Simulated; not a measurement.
# Lu2SiGeAl, PBE: a self-consistent calculation at fixed positions

Program: an electronic-structure code (development build), plane waves with its own PAW datasets. The cell is a crystal's, with a point defect. It was generated, and needn't be a real material.

## Input

Lengths are in Å, energies in eV and positions fractional. Keys for the starting density, mixing and convergence are left out.

```yaml
crystal:
  lattice:
    - [0.052937, 0.10501, 4.07196]
    - [4.213892, -2.726127, 2.017354]
    - [4.201906, 2.786996, -1.906002]
  atoms:
    - { symbol: Lu, position: [0.501074, 0.714462, 0.71085] }
    - { symbol: Lu, position: [0.495037, 0.285054, 0.293958] }
    - { symbol: Si, position: [0.796393, 0.697873, 0.301379] }
    - { symbol: Ge, position: [0.198658, 0.28613, 0.701294] }
    - { symbol: Al, position: [0.004765, 0.995192, 0.996303] }
kpoints:
  mp_grid: { grid: [5, 4, 4], shift: [0.5, 0.5, 0.0] }
magnetization:
  spin_polarized: false
scf:
  occupations: { method: cold, width: 0.0452 }
  lower_state_search: "off"
hamiltonian:
  pseudopotentials: { kind: paw }
  xc: pbe
basis:
  ecutwfc: 420
```

## Result

- Free energy: -34936.1775 eV per cell, -6987.2355 eV per atom (its zero depends on the PAW datasets)
- Energy extrapolated to zero smearing: -34936.1770 eV per cell
- Valence electrons: 71
- k-points at the start of the run: 40
- Spin: not polarised

Electrons near each atom are the smooth valence density's integral over a sphere (radii in Å: Lu 1.40, Si 1.40, Ge 1.40, Al 1.40). The spheres may overlap, only waves up to 11 Å⁻¹ are summed, and the values aren't ionic charges.

| Atom | Electrons |
|---|---|
| Lu 1 | 22.95 |
| Lu 2 | 22.95 |
| Si 3 | 3.59 |
| Ge 4 | 13.37 |
| Al 5 | 2.18 |

Long-wave Fourier components of the smooth valence density, as its integral over the cell times exp(-iG·r), in electrons:

| h k l | d, Å | Re | Im |
|---|---|---|---|
| 0 0 1 | 4.698 | -13.6 | 9.14 |
| 0 1 0 | 4.640 | -11.1 | -9.13 |
| 0 1 1 | 4.207 | -21.0 | 1.47 |
| 1 1 0 | 3.699 | -3.82 | -1.00 |
| 1 0 -1 | 3.625 | -0.96 | -0.01 |
| 1 0 0 | 3.377 | -32.1 | -8.86 |
| 1 1 -1 | 3.215 | -32.3 | 7.58 |
| 0 1 -1 | 2.806 | 24.5 | 4.73 |
| 1 1 1 | 2.672 | 32.5 | -7.66 |
| 1 -1 -1 | 2.596 | 29.9 | -7.31 |
| 1 2 0 | 2.570 | 29.8 | 8.60 |
| 1 0 -2 | 2.539 | 29.1 | 8.94 |
| 0 1 2 | 2.522 | 17.4 | 6.95 |
| 0 2 1 | 2.495 | 18.3 | -8.27 |

This state isn't known to be the ground state.
